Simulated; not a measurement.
# SeCs2Cl6, a composed functional: a self-consistent calculation at fixed positions

Program: an electronic-structure code (development build), plane waves with its own PAW datasets. The cell is strained, with displaced atoms. It was generated, and needn't be a real material.

## Input

Lengths are in Å, energies in eV and positions fractional. Keys for the starting density, mixing and convergence are left out.

```yaml
crystal:
  lattice:
    - [0.00638, 4.94212, 5.10507]
    - [5.039421, -0.147915, 5.259365]
    - [5.015811, 5.072806, -0.124305]
  atoms:
    - { symbol: Se, position: [0.996417, 0.993036, 0.997262] }
    - { symbol: Cs, position: [0.248455, 0.253345, 0.245625] }
    - { symbol: Cs, position: [0.746649, 0.750965, 0.746293] }
    - { symbol: Cl, position: [0.75818, 0.244864, 0.240591] }
    - { symbol: Cl, position: [0.221462, 0.766869, 0.24131] }
    - { symbol: Cl, position: [0.233305, 0.76569, 0.761318] }
    - { symbol: Cl, position: [0.762674, 0.240314, 0.753817] }
    - { symbol: Cl, position: [0.231692, 0.242567, 0.759745] }
    - { symbol: Cl, position: [0.75348, 0.765496, 0.236379] }
kpoints:
  mp_grid: { grid: [2, 2, 2], shift: [0, 0, 0] }
magnetization:
  spin_polarized: false
scf:
  occupations: { method: fermi_dirac }
hamiltonian:
  pseudopotentials: { kind: paw }
  xc:
    exchange: hjs_pbesol
    correlation: pbesol
    exx: { coeff: 0.346, omega: 0.18 }
basis:
  ecutwfc: 420
```

## Result

The hybrid ran on the mesh above. Its free energy and density were then corrected to a 3×3×3 mesh, by adding the change that a PBEsol run showed between the two meshes.

- Free energy: -23118.7373 eV per cell, -2568.7486 eV per atom (its zero depends on the PAW datasets)
- Valence electrons: 76
- k-points at the start of the run: 8
- Spin: not polarised

Electrons near each atom are the smooth valence density's integral over a sphere (radii in Å: Se 1.40, Cs 1.40, Cl 1.28). The spheres may overlap, only waves up to 11 Å⁻¹ are summed, and the values aren't ionic charges.

| Atom | Electrons |
|---|---|
| Se 1 | 14.70 |
| Cs 2 | 6.68 |
| Cs 3 | 6.69 |
| Cl 4 | 6.18 |
| Cl 5 | 6.19 |
| Cl 6 | 6.20 |
| Cl 7 | 6.19 |
| Cl 8 | 6.16 |
| Cl 9 | 6.17 |

Long-wave Fourier components of the smooth valence density, as the integral over the cell of the density times exp(-iG·r), in electrons:

| h k l | d, Å | Re | Im |
|---|---|---|---|
| 0 1 0 | 6.027 | 16.5 | 0.41 |
| 0 0 1 | 5.990 | 16.1 | 0.23 |
| 1 1 1 | 5.804 | 16.4 | 1.13 |
| 1 0 0 | 5.795 | 17.0 | 0.51 |
| 1 1 0 | 5.239 | 12.7 | 0.87 |
| 1 0 1 | 5.076 | 12.8 | 0.22 |
| 0 1 1 | 5.024 | 12.7 | 0.89 |
| 0 1 -1 | 3.748 | 11.5 | 0.41 |
| 1 2 1 | 3.636 | 11.2 | 2.11 |
| 1 0 -1 | 3.616 | 11.2 | -0.31 |
| 1 -1 0 | 3.576 | 11.3 | -0.52 |
| 1 1 2 | 3.565 | 11.0 | 1.65 |
| 2 1 1 | 3.551 | 11.2 | 0.23 |
| 1 2 0 | 3.192 | 10.1 | 1.17 |

This state isn't known to be the ground state.
